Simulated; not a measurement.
# Cu5Gd, PBE: a self-consistent calculation at fixed positions

Program: an electronic-structure code (development build), plane waves with its own PAW datasets. The cell is strained, with displaced atoms. It was generated, and needn't be a real material.

## Input

Lengths are in Å, energies in eV and positions fractional. Keys for the starting density, mixing and convergence are left out.

```yaml
crystal:
  lattice:
    - [5.073755, -0.040454, 0.021122]
    - [-2.571912, 4.454321, 0.018732]
    - [0.01737, 0.027816, 4.197007]
  atoms:
    - { symbol: Cu, position: [0.50475, 0.988086, 0.489556] }
    - { symbol: Cu, position: [0.475202, 0.477951, 0.558288] }
    - { symbol: Cu, position: [0.010844, 0.497591, 0.501054] }
    - { symbol: Cu, position: [0.301747, 0.646537, 0.025595] }
    - { symbol: Cu, position: [0.674608, 0.346272, 0.022255] }
    - { symbol: Gd, position: [0.004376, 0.004389, 0.002859] }
kpoints:
  mp_grid: { grid: [4, 4, 4], shift: [0.5, 0.0, 0.5] }
magnetization:
  spin_polarized: false
scf:
  occupations: { method: fermi_dirac }
  lower_state_search: "off"
hamiltonian:
  pseudopotentials: { kind: paw }
  xc: pbe
basis:
  ecutwfc: 420
```

## Result

- Free energy: -42451.8373 eV per cell, -7075.3062 eV per atom (its zero depends on the PAW datasets)
- Energy extrapolated to zero smearing: -42451.3566 eV per cell
- Valence electrons: 113
- k-points at the start of the run: 32
- Spin: not polarised

Electrons near each atom are the smooth valence density's integral over a sphere (radii in Å: Cu 1.40, Gd 1.40). The spheres may overlap, only waves up to 11 Å⁻¹ are summed, and the values aren't ionic charges.

| Atom | Electrons |
|---|---|
| Cu 1 | 18.62 |
| Cu 2 | 18.63 |
| Cu 3 | 18.72 |
| Cu 4 | 18.68 |
| Cu 5 | 18.63 |
| Gd 6 | 15.82 |

Long-wave Fourier components of the smooth valence density, as its integral over the cell times exp(-iG·r), in electrons:

| h k l | d, Å | Re | Im |
|---|---|---|---|
| 1 -1 0 | 4.434 | -20.2 | 2.53 |
| 0 1 0 | 4.433 | -22.5 | -2.14 |
| 1 0 0 | 4.373 | -15.8 | -4.55 |
| 0 0 1 | 4.197 | -2.40 | -0.25 |
| 0 1 1 | 3.068 | 8.31 | -3.60 |
| 1 0 1 | 3.049 | 13.4 | -1.04 |
| 1 -1 1 | 3.049 | 11.3 | 4.43 |
| 1 -1 -1 | 3.047 | 11.0 | -12.1 |
| 0 1 -1 | 3.028 | 6.24 | 4.18 |
| 1 0 -1 | 3.007 | 12.4 | 4.23 |
| 1 -2 0 | 2.572 | 22.6 | 3.74 |
| 2 -1 0 | 2.537 | 22.0 | 1.00 |
| 1 1 0 | 2.536 | 20.9 | 6.00 |
| 2 -2 0 | 2.217 | 32.6 | -5.33 |

This state isn't known to be the ground state.
